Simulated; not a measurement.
# AlW3, PBE0: a self-consistent calculation at fixed positions

Program: an electronic-structure code (development build), plane waves with its own PAW datasets. The cell is a known structure type with other elements put in, at an estimated volume. It was generated, and needn't be a real material.

## Input

Lengths are in Å, energies in eV and positions fractional. Keys for the starting density, mixing and convergence are left out.

```yaml
crystal:
  lattice:
    - [0.0, 4.418277, 0.0]
    - [4.418277, 0.0, 0.0]
    - [2.209139, 2.209139, -4.280675]
  atoms:
    - { symbol: Al, position: [0.0, 0.0, 0.0] }
    - { symbol: W, position: [0.5, 0.5, 0.0] }
    - { symbol: W, position: [0.25, 0.75, 0.5] }
    - { symbol: W, position: [0.75, 0.25, 0.5] }
kpoints:
  mp_grid: { grid: [3, 3, 3], shift: [0, 0, 0] }
magnetization:
  spin_polarized: false
scf:
  occupations: { method: fermi_dirac, width: 0.0397 }
hamiltonian:
  pseudopotentials: { kind: paw }
  xc: pbe0
basis:
  ecutwfc: 420
```

## Result

The hybrid ran on the mesh above. Its free energy and density were then corrected to a 5×5×4 mesh, by adding the change that a PBE run showed between the two meshes.

- Free energy: -31683.1143 eV per cell, -7920.7786 eV per atom (its zero depends on the PAW datasets)
- Valence electrons: 45
- k-points at the start of the run: 6
- Spin: not polarised

Electrons near each atom are the smooth valence density's integral over a sphere (radii in Å: Al 1.40, W 1.40). The spheres may overlap, only waves up to 11 Å⁻¹ are summed, and the values aren't ionic charges.

| Atom | Electrons |
|---|---|
| Al 1 | 1.89 |
| W 2 | 11.94 |
| W 3 | 11.93 |
| W 4 | 11.93 |

Long-wave Fourier components of the smooth valence density, as its integral over the cell times exp(-iG·r), in electrons:

| h k l | d, Å | Re | Im |
|---|---|---|---|
| 0 0 1 | 4.281 | -8.61 | 0.00 |
| 0 1 0 | 3.926 | -8.25 | 0.00 |
| 1 0 0 | 3.926 | -8.25 | 0.00 |
| 0 1 1 | 3.926 | -8.25 | 0.00 |
| 1 0 1 | 3.926 | -8.25 | 0.00 |
| 1 1 1 | 3.124 | -6.97 | 0.00 |
| 1 -1 0 | 3.124 | -6.98 | 0.00 |
| 1 1 0 | 2.524 | 17.2 | 0.00 |
| 1 1 2 | 2.524 | 17.2 | 0.00 |
| 1 -1 1 | 2.524 | 17.2 | 0.00 |
| 1 -1 -1 | 2.524 | 17.2 | 0.00 |
| 0 1 -1 | 2.397 | -5.14 | 0.00 |
| 1 0 -1 | 2.397 | -5.14 | 0.00 |
| 0 1 2 | 2.397 | -5.14 | 0.00 |

This state isn't known to be the ground state.
